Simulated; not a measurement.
# Nb4Te16, PBE: a self-consistent calculation at fixed positions

Program: an electronic-structure code (development build), plane waves with its own PAW datasets. The cell is strained, with displaced atoms. It was generated, and needn't be a real material.

## Input

Lengths are in Å, energies in eV and positions fractional. Keys for the starting density, mixing and convergence are left out.

```yaml
crystal:
  lattice:
    - [6.601887, 0.040769, -7.083502]
    - [0.028839, 6.457239, -0.01134]
    - [6.417462, 0.016908, 6.908194]
  atoms:
    - { symbol: Nb, position: [0.40322, 0.986071, 0.600961] }
    - { symbol: Nb, position: [0.891137, 0.986539, 0.102838] }
    - { symbol: Nb, position: [0.117471, 0.001816, 0.879242] }
    - { symbol: Nb, position: [0.640885, 0.009366, 0.366482] }
    - { symbol: Te, position: [0.082565, 0.31766, 0.057924] }
    - { symbol: Te, position: [0.599128, 0.319849, 0.562298] }
    - { symbol: Te, position: [0.367672, 0.192593, 0.359629] }
    - { symbol: Te, position: [0.830215, 0.157699, 0.823339] }
    - { symbol: Te, position: [0.428165, 0.664932, 0.427336] }
    - { symbol: Te, position: [0.902318, 0.665812, 0.930351] }
    - { symbol: Te, position: [0.177742, 0.852134, 0.177168] }
    - { symbol: Te, position: [0.692649, 0.86914, 0.671271] }
    - { symbol: Te, position: [0.203813, 0.306755, 0.66801] }
    - { symbol: Te, position: [0.697423, 0.319285, 0.211505] }
    - { symbol: Te, position: [0.390393, 0.181478, 0.933183] }
    - { symbol: Te, position: [0.902385, 0.137819, 0.420759] }
    - { symbol: Te, position: [0.305426, 0.708847, 0.809146] }
    - { symbol: Te, position: [0.823168, 0.725205, 0.327211] }
    - { symbol: Te, position: [0.081905, 0.847964, 0.619646] }
    - { symbol: Te, position: [0.57933, 0.818042, 0.081066] }
kpoints:
  mp_grid: { grid: [2, 3, 2], shift: [0.0, 0.0, 0.0] }
magnetization:
  spin_polarized: false
scf:
  occupations: { method: fermi_dirac }
  lower_state_search: "off"
hamiltonian:
  pseudopotentials: { kind: paw }
  xc: pbe
basis:
  ecutwfc: 420
```

## Result

- Free energy: -129890.4236 eV per cell, -6494.5212 eV per atom (its zero depends on the PAW datasets)
- Energy extrapolated to zero smearing: -129890.2866 eV per cell
- Valence electrons: 308
- k-points at the start of the run: 8
- Spin: not polarised

Electrons near each atom are the smooth valence density's integral over a sphere (radii in Å: Nb 1.40, Te 1.40). The spheres may overlap, only waves up to 11 Å⁻¹ are summed, and the values aren't ionic charges.

| Atom | Electrons |
|---|---|
| Nb 1 | 11.35 |
| Nb 2 | 11.30 |
| Nb 3 | 11.45 |
| Nb 4 | 11.60 |
| Te 5 | 14.12 |
| Te 6 | 14.14 |
| Te 7 | 14.15 |
| Te 8 | 14.15 |
| Te 9 | 14.12 |
| Te 10 | 14.12 |
| Te 11 | 14.03 |
| Te 12 | 14.15 |
| Te 13 | 14.07 |
| Te 14 | 14.19 |
| Te 15 | 13.99 |
| Te 16 | 14.16 |
| Te 17 | 14.16 |
| Te 18 | 14.22 |
| Te 19 | 14.14 |
| Te 20 | 13.99 |

Long-wave Fourier components of the smooth valence density, as its integral over the cell times exp(-iG·r), in electrons:

| h k l | d, Å | Re | Im |
|---|---|---|---|
| 1 0 0 | 9.658 | 0.31 | 5.98 |
| 0 0 1 | 9.405 | -5.08 | 1.96 |
| 1 0 -1 | 6.994 | 5.97 | -14.8 |
| 1 0 1 | 6.508 | 64.5 | 1.31 |
| 0 1 0 | 6.457 | 61.0 | -1.10 |
| 1 1 0 | 5.390 | 5.28 | 9.57 |
| 1 -1 0 | 5.346 | 8.67 | 0.66 |
| 0 1 1 | 5.333 | -3.66 | 9.16 |
| 0 1 -1 | 5.313 | -1.29 | 1.81 |
| 2 0 0 | 4.829 | -16.0 | 9.57 |
| 1 1 -1 | 4.752 | -9.29 | -11.9 |
| 1 -1 -1 | 4.737 | 6.01 | -0.06 |
| 0 0 2 | 4.702 | 3.25 | 3.92 |
| 1 1 1 | 4.604 | -17.5 | -13.3 |

This state isn't known to be the ground state.
